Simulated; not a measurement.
# NaScSe2, r2SCAN: a self-consistent calculation at fixed positions

Program: an electronic-structure code (development build), plane waves with its own PAW datasets. The cell is a known structure type with other elements put in, at an estimated volume, with no exact symmetry. It was generated, and needn't be a real material.

## Input

Lengths are in Å, energies in eV and positions fractional. Keys for the starting density, mixing and convergence are left out.

```yaml
crystal:
  lattice:
    - [1.90402887, 3.3459421, -0.06137603]
    - [-1.94443152, 3.36926917, -0.01738967]
    - [-0.0640053, -2.31849541, 6.89489341]
  atoms:
    - { symbol: Na, position: [0.002815, 0.016507, 0.963944] }
    - { symbol: Sc, position: [0.560081, 0.504884, 0.507733] }
    - { symbol: Se, position: [0.2107, 0.244645, 0.706916] }
    - { symbol: Se, position: [0.751355, 0.811419, 0.262556] }
kpoints:
  mp_grid: { grid: [6, 5, 3], shift: [0.0, 0.5, 0.0] }
magnetization:
  spin_polarized: false
scf:
  occupations: { method: fermi_dirac, width: 0.0538 }
  lower_state_search: "off"
hamiltonian:
  pseudopotentials: { kind: paw }
  xc: r2scan
basis:
  ecutwfc: 500
```

## Result

- Free energy: -14592.2113 eV per cell, -3648.0528 eV per atom (its zero depends on the PAW datasets)
- Energy extrapolated to zero smearing: -14592.2113 eV per cell
- Valence electrons: 52
- k-points at the start of the run: 46
- Spin: not polarised

Electrons near each atom are the smooth valence density's integral over a sphere (radii in Å: Na 1.40, Sc 1.40, Se 1.40). The spheres may overlap, only waves up to 11 Å⁻¹ are summed, and the values aren't ionic charges.

| Atom | Electrons |
|---|---|
| Na 1 | 8.29 |
| Sc 2 | 9.58 |
| Se 3 | 15.33 |
| Se 4 | 15.12 |

Long-wave Fourier components of the smooth valence density, as its integral over the cell times exp(-iG·r), in electrons:

| h k l | d, Å | Re | Im |
|---|---|---|---|
| 0 0 1 | 6.866 | -6.60 | 1.74 |
| 0 0 2 | 3.433 | -8.77 | -1.86 |
| 1 1 -1 | 3.325 | -3.60 | 0.64 |
| 0 1 0 | 3.317 | 4.90 | -1.40 |
| 1 0 0 | 3.262 | 3.62 | 2.68 |
| 1 0 -1 | 3.190 | -9.95 | -4.36 |
| 0 1 -1 | 3.183 | -8.93 | 4.04 |
| 1 1 0 | 3.170 | -8.64 | -2.23 |
| 1 1 -2 | 2.843 | 31.7 | -10.6 |
| 0 1 1 | 2.822 | 31.7 | -1.22 |
| 1 0 1 | 2.751 | 30.7 | 3.16 |
| 1 0 -2 | 2.626 | 4.63 | -1.56 |
| 0 1 -2 | 2.592 | 2.42 | -4.66 |
| 1 1 1 | 2.573 | 10.9 | 3.43 |

This state isn't known to be the ground state.
